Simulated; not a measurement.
# ClLuO4Bi2B, PBE: a self-consistent calculation at fixed positions

Program: an electronic-structure code (development build), plane waves with its own PAW datasets. The cell is a crystal's, with a point defect. It was generated, and needn't be a real material.

## Input

Lengths are in Å, energies in eV and positions fractional. Keys for the starting density, mixing and convergence are left out.

```yaml
crystal:
  lattice:
    - [3.882265, 0.005971, -0.00665]
    - [0.005971, 3.772667, 0.063677]
    - [-0.015405, 0.1475, 8.54767]
  atoms:
    - { symbol: Cl, position: [0.982819, 0.004145, 0.5049] }
    - { symbol: Lu, position: [0.999251, 0.997701, 0.996523] }
    - { symbol: O, position: [0.518657, 0.991212, 0.844232] }
    - { symbol: O, position: [0.992048, 0.50484, 0.852566] }
    - { symbol: O, position: [0.498275, 0.003394, 0.14849] }
    - { symbol: O, position: [0.983202, 0.510299, 0.151497] }
    - { symbol: Bi, position: [0.500447, 0.488068, 0.729897] }
    - { symbol: Bi, position: [0.491703, 0.511237, 0.272052] }
    - { symbol: B, position: [0.520633, 0.892125, 0.473459] }
kpoints:
  mp_grid: { grid: [5, 5, 2], shift: [0.0, 0.0, 0.0] }
magnetization:
  spin_polarized: false
scf:
  occupations: { method: fermi_dirac }
  lower_state_search: "off"
hamiltonian:
  pseudopotentials: { kind: paw }
  xc: pbe
basis:
  ecutwfc: 420
```

## Result

- Free energy: -43030.0436 eV per cell, -4781.1160 eV per atom (its zero depends on the PAW datasets)
- Energy extrapolated to zero smearing: -43030.0095 eV per cell
- Valence electrons: 89
- k-points at the start of the run: 26
- Spin: not polarised

Electrons near each atom are the smooth valence density's integral over a sphere (radii in Å: Cl 1.28, Lu 1.40, O 0.95, Bi 1.40, B 1.15). The spheres may overlap, only waves up to 11 Å⁻¹ are summed, and the values aren't ionic charges.

| Atom | Electrons |
|---|---|
| Cl 1 | 6.41 |
| Lu 2 | 23.10 |
| O 3 | 5.78 |
| O 4 | 5.76 |
| O 5 | 5.76 |
| O 6 | 5.74 |
| Bi 7 | 12.97 |
| Bi 8 | 13.04 |
| B 9 | 2.88 |

Long-wave Fourier components of the smooth valence density, as its integral over the cell times exp(-iG·r), in electrons:

| h k l | d, Å | Re | Im |
|---|---|---|---|
| 0 0 1 | 8.544 | 24.4 | 0.31 |
| 0 0 2 | 4.272 | 0.17 | 1.40 |
| 1 0 0 | 3.882 | 2.48 | 1.66 |
| 0 1 0 | 3.771 | 6.04 | 1.89 |
| 1 0 -1 | 3.539 | 19.8 | -0.44 |
| 1 0 1 | 3.530 | 18.2 | 0.94 |
| 0 1 1 | 3.494 | 16.9 | 0.20 |
| 0 1 -1 | 3.407 | 14.3 | -0.76 |
| 1 0 -2 | 2.878 | 33.8 | 0.39 |
| 0 1 2 | 2.876 | 34.3 | 1.27 |
| 1 0 2 | 2.868 | 33.3 | 0.72 |
| 0 0 3 | 2.848 | 1.56 | 0.40 |
| 0 1 -2 | 2.780 | 34.7 | 0.28 |
| 1 1 0 | 2.709 | 15.3 | 0.38 |

This state isn't known to be the ground state.
